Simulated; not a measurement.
# Ga8Ir2, r2SCAN +U: a self-consistent calculation at fixed positions

Program: an electronic-structure code (development build), plane waves with its own PAW datasets. The cell is a known structure type with other elements put in, at an estimated volume. It was generated, and needn't be a real material.

## Input

Lengths are in Å, energies in eV and positions fractional. Keys for the starting density, mixing and convergence are left out.

```yaml
crystal:
  lattice:
    - [-3.838053, 3.838053, 3.52775]
    - [3.838053, -3.838053, 3.52775]
    - [3.838053, 3.838053, -3.52775]
  atoms:
    - { symbol: Ga, position: [0.2351, 0.9308, 0.3043] }
    - { symbol: Ga, position: [0.6808, 0.8765, 0.1957] }
    - { symbol: Ga, position: [0.6265, 0.9308, 0.6957] }
    - { symbol: Ga, position: [0.6808, 0.4851, 0.8043] }
    - { symbol: Ga, position: [0.5149, 0.3192, 0.1957] }
    - { symbol: Ga, position: [0.0692, 0.7649, 0.6957] }
    - { symbol: Ga, position: [0.1235, 0.3192, 0.8043] }
    - { symbol: Ga, position: [0.0692, 0.3735, 0.3043] }
    - { symbol: Ir, position: [0.0, 0.0, 0.0] }
    - { symbol: Ir, position: [0.75, 0.25, 0.5] }
kpoints:
  mp_grid: { grid: [4, 4, 4], shift: [0.5, 0.5, 0.5] }
magnetization:
  spin_polarized: false
scf:
  occupations: { method: methfessel_paxton, width: 0.0645 }
  lower_state_search: "off"
hamiltonian:
  pseudopotentials: { kind: paw }
  xc: r2scan
  hubbard:
    projectors: all-electron-ortho-atomic
    sites: [{ species: Ir, l: d, u_eff: 2.84 }]
basis:
  ecutwfc: 500
```

## Result

- Free energy: -54214.7922 eV per cell, -5421.4792 eV per atom (its zero depends on the PAW datasets)
- Energy extrapolated to zero smearing: -54214.7915 eV per cell
- Valence electrons: 138
- k-points at the start of the run: 11
- Spin: not polarised

Electrons near each atom are the smooth valence density's integral over a sphere (radii in Å: Ga 1.40, Ir 1.40). The spheres may overlap, only waves up to 11 Å⁻¹ are summed, and the values aren't ionic charges.

| Atom | Electrons |
|---|---|
| Ga 1 | 11.91 |
| Ga 2 | 11.91 |
| Ga 3 | 11.91 |
| Ga 4 | 11.91 |
| Ga 5 | 11.91 |
| Ga 6 | 11.91 |
| Ga 7 | 11.91 |
| Ga 8 | 11.91 |
| Ir 9 | 16.37 |
| Ir 10 | 16.37 |

Eigenvalues of the Hubbard occupation matrices (for one spin):

- Ir 9 5d: 0.80 0.80 0.84 0.85 0.85
- Ir 10 5d: 0.80 0.80 0.84 0.85 0.85

Long-wave Fourier components of the smooth valence density, as its integral over the cell times exp(-iG·r), in electrons:

| h k l | d, Å | Re | Im |
|---|---|---|---|
| 0 1 0 | 5.195 | 15.1 | -15.1 |
| 0 1 -1 | 5.195 | 15.1 | 15.1 |
| 1 0 0 | 5.195 | 15.1 | 15.1 |
| 1 0 -1 | 5.195 | 15.1 | -15.1 |
| 1 -1 1 | 3.838 | 33.9 | 0.00 |
| 1 -1 -1 | 3.838 | 33.9 | 0.00 |
| 0 1 1 | 3.087 | -4.76 | -4.76 |
| 0 1 -2 | 3.087 | -4.76 | 4.76 |
| 1 0 1 | 3.087 | -4.76 | 4.76 |
| 1 0 -2 | 3.087 | -4.76 | -4.76 |
| 1 -2 0 | 3.087 | -4.76 | 4.76 |
| 1 -2 1 | 3.087 | -4.76 | -4.76 |
| 2 -1 0 | 3.087 | -4.76 | 4.76 |
| 2 -1 -1 | 3.087 | -4.76 | -4.76 |

This state isn't known to be the ground state.
